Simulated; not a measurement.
# Pr2Pd2Ce2O6, r2SCAN +U: a self-consistent calculation at fixed positions

Program: an electronic-structure code (development build), plane waves with its own PAW datasets. The cell is a known structure type with other elements put in, at an estimated volume. It was generated, and needn't be a real material.

## Input

Lengths are in Å, energies in eV and positions fractional. Keys for the starting density, mixing and convergence are left out.

```yaml
crystal:
  lattice:
    - [0.0, 3.850043, 0.0]
    - [6.450786, -1.925021, 0.0]
    - [1.878939, 0.0, -6.935748]
  atoms:
    - { symbol: Pr, position: [0.65052, 0.30104, 0.91897] }
    - { symbol: Pr, position: [0.34948, 0.69896, 0.08103] }
    - { symbol: Pd, position: [0.00665, 0.0133, 0.22254] }
    - { symbol: Pd, position: [0.99335, 0.9867, 0.77746] }
    - { symbol: Ce, position: [0.35751, 0.71502, 0.56441] }
    - { symbol: Ce, position: [0.64249, 0.28498, 0.43559] }
    - { symbol: O, position: [0.8322, 0.6644, 0.867] }
    - { symbol: O, position: [0.1678, 0.3356, 0.133] }
    - { symbol: O, position: [0.4938, 0.9876, 0.8011] }
    - { symbol: O, position: [0.5062, 0.0124, 0.1989] }
    - { symbol: O, position: [0.1515, 0.303, 0.7199] }
    - { symbol: O, position: [0.8485, 0.697, 0.2801] }
kpoints:
  mp_grid: { grid: [5, 3, 3], shift: [0.5, 0.5, 0.5] }
magnetization:
  spin_polarized: false
scf:
  occupations: { method: cold, width: 0.0779 }
hamiltonian:
  pseudopotentials: { kind: paw }
  xc: r2scan
  hubbard:
    projectors: all-electron-ortho-atomic
    sites:
      - { species: Ce, l: f, u_eff: 6.86 }
      - { species: Pd, l: d, u_eff: 1.7 }
      - { species: Pr, l: f, u_eff: 3.43 }
basis:
  ecutwfc: 500
```

## Result

- Free energy: -44458.9622 eV per cell, -3704.9135 eV per atom (its zero depends on the PAW datasets)
- Energy extrapolated to zero smearing: -44458.9658 eV per cell
- Valence electrons: 122
- k-points at the start of the run: 23
- Spin: not polarised

Electrons near each atom are the smooth valence density's integral over a sphere (radii in Å: Pr 1.40, Pd 1.40, Ce 1.40, O 0.95). The spheres may overlap, only waves up to 11 Å⁻¹ are summed, and the values aren't ionic charges.

| Atom | Electrons |
|---|---|
| Pr 1 | 10.58 |
| Pr 2 | 10.58 |
| Pd 3 | 18.16 |
| Pd 4 | 18.16 |
| Ce 5 | 9.37 |
| Ce 6 | 9.37 |
| O 7 | 5.75 |
| O 8 | 5.75 |
| O 9 | 5.86 |
| O 10 | 5.86 |
| O 11 | 5.75 |
| O 12 | 5.75 |

Eigenvalues of the Hubbard occupation matrices (for one spin):

- Pr 1 4f: 0.01 0.02 0.02 0.03 0.03 0.05 0.98
- Pr 2 4f: 0.01 0.02 0.02 0.03 0.03 0.05 0.98
- Pd 3 4d: 0.64 0.90 0.97 0.97 0.97
- Pd 4 4d: 0.64 0.90 0.97 0.97 0.97
- Ce 5 4f: 0.00 0.00 0.00 0.00 0.01 0.01 0.68
- Ce 6 4f: 0.00 0.00 0.00 0.00 0.01 0.01 0.68

Long-wave Fourier components of the smooth valence density, as its integral over the cell times exp(-iG·r), in electrons:

| h k l | d, Å | Re | Im |
|---|---|---|---|
| 0 0 1 | 6.936 | 15.7 | 0.00 |
| 0 1 0 | 6.226 | 23.3 | 0.00 |
| 0 1 1 | 5.386 | 5.96 | 0.00 |
| 0 1 -1 | 4.128 | 1.50 | 0.00 |
| 1 0 0 | 3.678 | 11.5 | 0.00 |
| 1 -1 0 | 3.678 | 11.5 | 0.00 |
| 0 0 2 | 3.468 | -26.8 | 0.00 |
| 0 1 2 | 3.436 | -26.1 | 0.00 |
| 1 0 1 | 3.359 | 1.99 | 0.00 |
| 1 -1 -1 | 3.359 | 1.99 | 0.00 |
| 0 2 1 | 3.166 | -1.50 | 0.00 |
| 1 0 -1 | 3.150 | 3.75 | 0.00 |
| 1 -1 1 | 3.150 | 3.75 | 0.00 |
| 0 2 0 | 3.113 | 3.01 | 0.00 |

This state isn't known to be the ground state.
